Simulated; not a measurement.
# Cs2TiNaF6, PBE +U: a self-consistent calculation at fixed positions

Program: an electronic-structure code (development build), plane waves with its own PAW datasets. The cell is a known structure type with other elements put in, then strained and with its atoms displaced. It was generated, and needn't be a real material.

## Input

Lengths are in Å, energies in eV and positions fractional. Keys for the starting density, mixing and convergence are left out.

```yaml
crystal:
  lattice:
    - [0.047862, 4.492234, 4.500404]
    - [4.287624, -0.017607, 4.565872]
    - [4.223051, 4.493129, 0.046966]
  atoms:
    - { symbol: Cs, position: [0.254253, 0.240776, 0.250712] }
    - { symbol: Cs, position: [0.760305, 0.73212, 0.757262] }
    - { symbol: Ti, position: [0.998998, 0.006582, 0.023308], spin: 1.0 }
    - { symbol: Na, position: [0.523494, 0.482871, 0.476053] }
    - { symbol: F, position: [0.781297, 0.21803, 0.234889] }
    - { symbol: F, position: [0.209167, 0.788747, 0.210059] }
    - { symbol: F, position: [0.221309, 0.762333, 0.781737] }
    - { symbol: F, position: [0.807082, 0.17881, 0.777005] }
    - { symbol: F, position: [0.195256, 0.273508, 0.774178] }
    - { symbol: F, position: [0.770182, 0.783075, 0.265214] }
kpoints:
  mp_grid: { grid: [4, 4, 4], shift: [0.5, 0.0, 0.5] }
magnetization:
  spin_polarized: true
  magnetic_field: -7.47
scf:
  occupations: { method: fermi_dirac }
hamiltonian:
  pseudopotentials: { kind: paw }
  xc: pbe
  hubbard:
    projectors: all-electron-ortho-atomic
    sites: [{ species: Ti, l: d, u_eff: 6.96 }]
total_charge: -1
basis:
  ecutwfc: 420
```

## Result

- Free energy: -20178.3283 eV per cell, -2017.8328 eV per atom (its zero depends on the PAW datasets)
- Energy extrapolated to zero smearing: -20178.3283 eV per cell
- Valence electrons: 82
- k-points at the start of the run: 32
- Spin: collinear
- Total spin moment of the cell: about -2.0 μB

Electrons near each atom are the smooth valence density's integral over a sphere (radii in Å: Cs 1.40, Ti 1.40, Na 1.40, F 0.96). The spheres may overlap, only waves up to 11 Å⁻¹ are summed, and the values aren't ionic charges. The spin moments are the program's own, from other spheres that don't overlap.

| Atom | Electrons | Spin moment, μB |
|---|---|---|
| Cs 1 | 6.74 | 0.00 |
| Cs 2 | 6.75 | 0.00 |
| Ti 3 | 12.36 | -1.16 |
| Na 4 | 8.33 | 0.00 |
| F 5 | 6.84 | -0.01 |
| F 6 | 6.82 | -0.01 |
| F 7 | 6.74 | -0.01 |
| F 8 | 6.75 | -0.01 |
| F 9 | 6.73 | -0.01 |
| F 10 | 6.74 | -0.01 |

Eigenvalues of the Hubbard occupation matrices (spin up; spin down):

- Ti 3 3d: 0.04 0.05 0.06 0.10 0.13; 0.07 0.11 0.14 0.99 0.99

Long-wave Fourier components of the smooth valence density, as its integral over the cell times exp(-iG·r), in electrons:

| h k l | d, Å | Re | Im |
|---|---|---|---|
| 0 1 0 | 5.148 | 8.38 | -0.73 |
| 1 1 1 | 5.121 | 8.31 | -2.93 |
| 0 0 1 | 5.046 | 7.21 | -2.50 |
| 1 0 0 | 5.045 | 11.8 | 1.27 |
| 1 1 0 | 4.508 | 19.4 | 1.16 |
| 1 0 1 | 4.501 | 20.5 | -1.38 |
| 0 1 1 | 4.230 | 18.5 | -2.49 |
| 0 1 -1 | 3.192 | 11.4 | 2.60 |
| 2 1 1 | 3.179 | 12.1 | -1.44 |
| 1 2 1 | 3.125 | 10.2 | 5.86 |
| 1 -1 0 | 3.088 | 11.5 | 3.10 |
| 1 1 2 | 3.077 | 9.16 | -5.05 |
| 1 0 -1 | 3.046 | 9.95 | -4.94 |
| 1 2 0 | 2.726 | 2.47 | 0.48 |

This state isn't known to be the ground state.
